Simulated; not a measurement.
# Ru2Ho2Si2, a composed functional: a self-consistent calculation at fixed positions

Program: an electronic-structure code (development build), plane waves with its own PAW datasets. The cell is a known structure type with other elements put in, then strained and with its atoms displaced. It was generated, and needn't be a real material.

## Input

Lengths are in Å, energies in eV and positions fractional. Keys for the starting density, mixing and convergence are left out.

```yaml
crystal:
  lattice:
    - [3.947269, 0.137998, -0.053651]
    - [0.137998, 4.19371, 0.015394]
    - [-0.088053, 0.025264, 6.417963]
  atoms:
    - { symbol: Ru, position: [0.748843, 0.250676, 0.999589] }
    - { symbol: Ru, position: [0.262044, 0.737052, 0.991371] }
    - { symbol: Ho, position: [0.23579, 0.24718, 0.67509] }
    - { symbol: Ho, position: [0.752644, 0.740153, 0.328081] }
    - { symbol: Si, position: [0.251192, 0.242021, 0.173762] }
    - { symbol: Si, position: [0.745532, 0.738214, 0.825343] }
kpoints:
  mp_grid: { grid: [5, 4, 3], shift: [0.0, 0.0, 0.5] }
magnetization:
  spin_polarized: false
scf:
  occupations: { method: fermi_dirac }
  lower_state_search: "off"
hamiltonian:
  pseudopotentials: { kind: paw }
  xc: { exchange: { pbe: 0.41, rpbe: 0.59 }, correlation: pbesol }
basis:
  ecutwfc: 420
```

## Result

- Free energy: -35739.0334 eV per cell, -5956.5056 eV per atom (its zero depends on the PAW datasets)
- Energy extrapolated to zero smearing: -35738.3542 eV per cell
- Valence electrons: 82
- k-points at the start of the run: 31
- Spin: not polarised

Electrons near each atom are the smooth valence density's integral over a sphere (radii in Å: Ru 1.40, Ho 1.40, Si 1.40). The spheres may overlap, only waves up to 11 Å⁻¹ are summed, and the values aren't ionic charges.

| Atom | Electrons |
|---|---|
| Ru 1 | 15.80 |
| Ru 2 | 15.81 |
| Ho 3 | 19.11 |
| Ho 4 | 19.08 |
| Si 5 | 4.17 |
| Si 6 | 4.29 |

Long-wave Fourier components of the smooth valence density, as its integral over the cell times exp(-iG·r), in electrons:

| h k l | d, Å | Re | Im |
|---|---|---|---|
| 0 0 1 | 6.416 | 14.1 | 0.99 |
| 0 1 0 | 4.186 | -1.83 | -0.08 |
| 1 0 0 | 3.939 | 0.61 | 0.09 |
| 0 1 1 | 3.521 | 22.4 | 0.51 |
| 0 1 -1 | 3.492 | -23.7 | -1.13 |
| 1 0 -1 | 3.399 | -25.5 | -1.13 |
| 1 0 1 | 3.316 | 22.1 | 0.64 |
| 0 0 2 | 3.208 | 2.49 | 1.49 |
| 1 1 0 | 2.971 | -9.86 | -2.15 |
| 1 -1 0 | 2.776 | 9.54 | 1.13 |
| 1 1 -1 | 2.711 | 27.8 | 0.45 |
| 1 1 1 | 2.682 | 29.0 | 1.31 |
| 1 -1 -1 | 2.572 | -25.3 | 1.58 |
| 0 1 2 | 2.558 | -22.0 | -0.61 |

This state isn't known to be the ground state.
